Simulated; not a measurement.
# Mo2Au4, a composed functional: a self-consistent calculation at fixed positions

Program: an electronic-structure code (development build), plane waves with its own PAW datasets. The cell is a known structure type with other elements put in, at an estimated volume. It was generated, and needn't be a real material.

## Input

Lengths are in Å, energies in eV and positions fractional. Keys for the starting density, mixing and convergence are left out.

```yaml
crystal:
  lattice:
    - [0.0, 3.721955, 3.721955]
    - [3.721955, 0.0, 3.721955]
    - [3.721955, 3.721955, 0.0]
  atoms:
    - { symbol: Mo, position: [0.0, 0.0, 0.0] }
    - { symbol: Mo, position: [0.25, 0.25, 0.25] }
    - { symbol: Au, position: [0.625, 0.625, 0.625] }
    - { symbol: Au, position: [0.125, 0.625, 0.625] }
    - { symbol: Au, position: [0.625, 0.625, 0.125] }
    - { symbol: Au, position: [0.625, 0.125, 0.625] }
kpoints:
  mp_grid: { grid: [4, 4, 4], shift: [0.0, 0.0, 0.0] }
magnetization:
  spin_polarized: false
scf:
  occupations: { method: fermi_dirac, width: 0.0109 }
  lower_state_search: "off"
hamiltonian:
  pseudopotentials: { kind: paw }
  xc: { exchange: r2scan, correlation: pbe }
basis:
  ecutwfc: 500
```

## Result

- Free energy: -62576.5165 eV per cell, -10429.4194 eV per atom (its zero depends on the PAW datasets)
- Energy extrapolated to zero smearing: -62576.5138 eV per cell
- Valence electrons: 104
- k-points at the start of the run: 8
- Spin: not polarised

Electrons near each atom are the smooth valence density's integral over a sphere (radii in Å: Mo 1.40, Au 1.40). The spheres may overlap, only waves up to 11 Å⁻¹ are summed, and the values aren't ionic charges.

| Atom | Electrons |
|---|---|
| Mo 1 | 12.23 |
| Mo 2 | 12.23 |
| Au 3 | 18.19 |
| Au 4 | 18.19 |
| Au 5 | 18.19 |
| Au 6 | 18.19 |

Long-wave Fourier components of the smooth valence density, as its integral over the cell times exp(-iG·r), in electrons:

| h k l | d, Å | Re | Im |
|---|---|---|---|
| 0 0 1 | 4.298 | -10.7 | 10.7 |
| 0 1 0 | 4.298 | -10.7 | 10.7 |
| 1 0 0 | 4.298 | -10.7 | 10.7 |
| 1 1 1 | 4.298 | -10.7 | -10.7 |
| 0 1 -1 | 2.632 | 13.1 | 0.00 |
| 1 0 -1 | 2.632 | 13.1 | 0.00 |
| 1 1 2 | 2.632 | 13.1 | 0.00 |
| 1 2 1 | 2.632 | 13.1 | 0.00 |
| 1 -1 0 | 2.632 | 13.1 | 0.00 |
| 2 1 1 | 2.632 | 13.1 | 0.00 |
| 1 1 -1 | 2.244 | 17.2 | -17.2 |
| 1 2 0 | 2.244 | 17.2 | 17.2 |
| 2 1 0 | 2.244 | 17.2 | 17.2 |
| 2 2 1 | 2.244 | 17.2 | -17.2 |

This state isn't known to be the ground state.
